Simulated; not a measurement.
# Pb3Ho, PBE: a self-consistent calculation at fixed positions

Program: an electronic-structure code (development build), plane waves with its own PAW datasets. The cell matches entry 1538903 of the Crystallography Open Database, at 0.981 times its volume per atom.

## Input

Lengths are in Å, energies in eV and positions fractional. Keys for the starting density, mixing and convergence are left out.

```yaml
crystal:
  lattice:
    - [4.769838, 0.0, 0.0]
    - [0.0, 4.769838, 0.0]
    - [0.0, 0.0, 4.769838]
  atoms:
    - { symbol: Pb, position: [0.0, 0.5, 0.5] }
    - { symbol: Pb, position: [0.5, 0.0, 0.5] }
    - { symbol: Pb, position: [0.5, 0.5, 0.0] }
    - { symbol: Ho, position: [0.0, 0.0, 0.0] }
kpoints:
  mp_grid: { grid: [4, 4, 4], shift: [0.5, 0.5, 0.5] }
magnetization:
  spin_polarized: false
scf:
  occupations: { method: fermi_dirac }
  lower_state_search: "off"
hamiltonian:
  pseudopotentials: { kind: paw }
  xc: pbe
basis:
  ecutwfc: 420
```

## Result

- Free energy: -47037.7098 eV per cell, -11759.4274 eV per atom (its zero depends on the PAW datasets)
- Energy extrapolated to zero smearing: -47037.3742 eV per cell
- Valence electrons: 63
- k-points at the start of the run: 4
- Spin: not polarised

Electrons near each atom are the smooth valence density's integral over a sphere (radii in Å: Pb 1.40, Ho 1.40). The spheres may overlap, only waves up to 11 Å⁻¹ are summed, and the values aren't ionic charges.

| Atom | Electrons |
|---|---|
| Pb 1 | 12.09 |
| Pb 2 | 12.09 |
| Pb 3 | 12.09 |
| Ho 4 | 18.97 |

Long-wave Fourier components of the smooth valence density, as its integral over the cell times exp(-iG·r), in electrons:

| h k l | d, Å | Re | Im |
|---|---|---|---|
| 0 0 1 | 4.770 | 6.53 | 0.00 |
| 0 1 0 | 4.770 | 6.53 | 0.00 |
| 1 0 0 | 4.770 | 6.53 | 0.00 |
| 0 1 1 | 3.373 | 6.19 | 0.00 |
| 0 1 -1 | 3.373 | 6.19 | 0.00 |
| 1 0 1 | 3.373 | 6.19 | 0.00 |
| 1 0 -1 | 3.373 | 6.19 | 0.00 |
| 1 1 0 | 3.373 | 6.19 | 0.00 |
| 1 -1 0 | 3.373 | 6.19 | 0.00 |
| 1 1 1 | 2.754 | 33.1 | 0.00 |
| 1 1 -1 | 2.754 | 33.1 | 0.00 |
| 1 -1 1 | 2.754 | 33.1 | 0.00 |
| 1 -1 -1 | 2.754 | 33.1 | 0.00 |
| 0 0 2 | 2.385 | 28.2 | 0.00 |

This state isn't known to be the ground state.
